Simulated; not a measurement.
# Nd2Ir2GeC, PBE +U: a self-consistent calculation at fixed positions

Program: an electronic-structure code (development build), plane waves with its own PAW datasets. The cell is a known structure type with other elements put in, then strained and with its atoms displaced. It was generated, and needn't be a real material.

## Input

Lengths are in Å, energies in eV and positions fractional. Keys for the starting density, mixing and convergence are left out.

```yaml
crystal:
  lattice:
    - [-1.883425, 3.209672, 4.389422]
    - [4.132811, 0.082372, 0.114086]
    - [2.005741, 3.210967, -4.33305]
  atoms:
    - { symbol: Nd, position: [0.188147, 0.688831, 0.817875] }
    - { symbol: Nd, position: [0.80249, 0.308836, 0.184166] }
    - { symbol: Ir, position: [0.287109, 0.982411, 0.302145] }
    - { symbol: Ir, position: [0.717089, 0.981003, 0.723997] }
    - { symbol: Ge, position: [0.489309, 0.495953, 0.500138] }
    - { symbol: C, position: [0.010311, 0.022465, 0.996964] }
kpoints:
  mp_grid: { grid: [4, 5, 4], shift: [0.5, 0.5, 0.0] }
magnetization:
  spin_polarized: true
scf:
  occupations: { method: fermi_dirac }
hamiltonian:
  pseudopotentials: { kind: paw }
  xc: pbe
  hubbard:
    projectors: all-electron-ortho-atomic
    sites: [{ species: Nd, l: f, u: 4.8, j: 0.92 }]
basis:
  ecutwfc: 420
```

## Result

- Free energy: -43082.9234 eV per cell, -7180.4872 eV per atom (its zero depends on the PAW datasets)
- Energy extrapolated to zero smearing: -43082.8537 eV per cell
- Valence electrons: 80
- k-points at the start of the run: 40
- Spin: collinear
- Total spin moment of the cell: about 6.4 μB

Electrons near each atom are the smooth valence density's integral over a sphere (radii in Å: Nd 1.40, Ir 1.40, Ge 1.40, C 1.06). The spheres may overlap, only waves up to 11 Å⁻¹ are summed, and the values aren't ionic charges. The spin moments are the program's own, from other spheres that don't overlap.

| Atom | Electrons | Spin moment, μB |
|---|---|---|
| Nd 1 | 11.53 | 2.96 |
| Nd 2 | 11.49 | 2.96 |
| Ir 3 | 16.45 | 0.00 |
| Ir 4 | 16.45 | 0.00 |
| Ge 5 | 13.36 | 0.00 |
| C 6 | 4.23 | -0.01 |

Long-wave Fourier components of the smooth valence density, as its integral over the cell times exp(-iG·r), in electrons:

| h k l | d, Å | Re | Im |
|---|---|---|---|
| 1 0 0 | 5.231 | -7.55 | -0.74 |
| 0 0 1 | 5.150 | -7.07 | 0.59 |
| 1 0 -1 | 4.413 | 27.5 | 1.86 |
| 0 1 0 | 3.818 | 9.82 | 2.09 |
| 1 -1 -1 | 3.662 | 9.24 | -1.56 |
| 0 1 1 | 3.532 | -8.06 | -0.27 |
| 1 -1 0 | 3.412 | -6.82 | 0.90 |
| 1 0 1 | 3.208 | 7.61 | 2.73 |
| 1 1 0 | 2.836 | 16.3 | 0.33 |
| 0 1 -1 | 2.748 | 15.1 | -0.81 |
| 2 0 -1 | 2.691 | -20.4 | -2.35 |
| 1 -1 -2 | 2.686 | 13.9 | 0.57 |
| 1 0 -2 | 2.658 | -21.7 | -1.94 |
| 2 -1 -1 | 2.653 | 15.6 | 1.61 |

This state isn't known to be the ground state. An open f shell has many self-consistent states, and a run often ends in a higher one.
